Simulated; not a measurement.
# Cd2Au2Se4Cs2, r2SCAN: a self-consistent calculation at fixed positions

Program: an electronic-structure code (development build), plane waves with its own PAW datasets. The cell is a known structure type with other elements put in, then strained and with its atoms displaced. It was generated, and needn't be a real material.

## Input

Lengths are in Å, energies in eV and positions fractional. Keys for the starting density, mixing and convergence are left out.

```yaml
crystal:
  lattice:
    - [6.840949, -0.086316, -0.020437]
    - [3.512614, -7.182109, -0.064409]
    - [0.018741, -0.046551, -6.334888]
  atoms:
    - { symbol: Cd, position: [0.752638, 0.989582, 0.504331] }
    - { symbol: Cd, position: [0.252116, 0.991931, 0.498306] }
    - { symbol: Au, position: [0.503772, 0.003251, 0.998677] }
    - { symbol: Au, position: [0.014854, 0.989318, 0.020354] }
    - { symbol: Se, position: [0.62028, 0.782525, 0.703053] }
    - { symbol: Se, position: [0.893945, 0.234621, 0.718182] }
    - { symbol: Se, position: [0.412745, 0.218937, 0.278338] }
    - { symbol: Se, position: [0.110457, 0.791568, 0.300125] }
    - { symbol: Cs, position: [0.262613, 0.494228, 0.768759] }
    - { symbol: Cs, position: [0.751348, 0.505911, 0.237675] }
kpoints:
  mp_grid: { grid: [3, 3, 3], shift: [0.5, 0.5, 0.0] }
magnetization:
  spin_polarized: false
scf:
  occupations: { method: fermi_dirac }
  lower_state_search: "off"
hamiltonian:
  pseudopotentials: { kind: paw }
  xc: r2scan
basis:
  ecutwfc: 500
```

## Result

- Free energy: -76155.8088 eV per cell, -7615.5809 eV per atom (its zero depends on the PAW datasets)
- Energy extrapolated to zero smearing: -76155.8088 eV per cell
- Valence electrons: 160
- k-points at the start of the run: 14
- Spin: not polarised

Electrons near each atom are the smooth valence density's integral over a sphere (radii in Å: Cd 1.40, Au 1.40, Se 1.40, Cs 1.40). The spheres may overlap, only waves up to 11 Å⁻¹ are summed, and the values aren't ionic charges.

| Atom | Electrons |
|---|---|
| Cd 1 | 18.78 |
| Cd 2 | 18.72 |
| Au 3 | 17.92 |
| Au 4 | 17.97 |
| Se 5 | 15.17 |
| Se 6 | 15.02 |
| Se 7 | 15.16 |
| Se 8 | 15.36 |
| Cs 9 | 6.67 |
| Cs 10 | 6.67 |

Long-wave Fourier components of the smooth valence density, as its integral over the cell times exp(-iG·r), in electrons:

| h k l | d, Å | Re | Im |
|---|---|---|---|
| 0 1 0 | 7.137 | 68.3 | 2.40 |
| 0 0 1 | 6.334 | -15.2 | -1.69 |
| 1 1 0 | 6.230 | -0.05 | 0.52 |
| 1 0 0 | 6.107 | -0.86 | 0.95 |
| 0 1 1 | 4.773 | -5.74 | -7.67 |
| 0 1 -1 | 4.703 | -6.56 | -0.55 |
| 1 1 1 | 4.468 | 22.4 | -3.98 |
| 1 1 -1 | 4.416 | -23.0 | 4.99 |
| 1 0 -1 | 4.399 | 21.5 | -1.65 |
| 1 0 1 | 4.394 | -22.9 | -1.66 |
| 1 2 0 | 3.953 | -0.23 | 2.31 |
| 1 -1 0 | 3.860 | -0.40 | -4.13 |
| 0 2 0 | 3.568 | 19.5 | 8.63 |
| 2 1 0 | 3.420 | 50.7 | -11.5 |

This state isn't known to be the ground state.
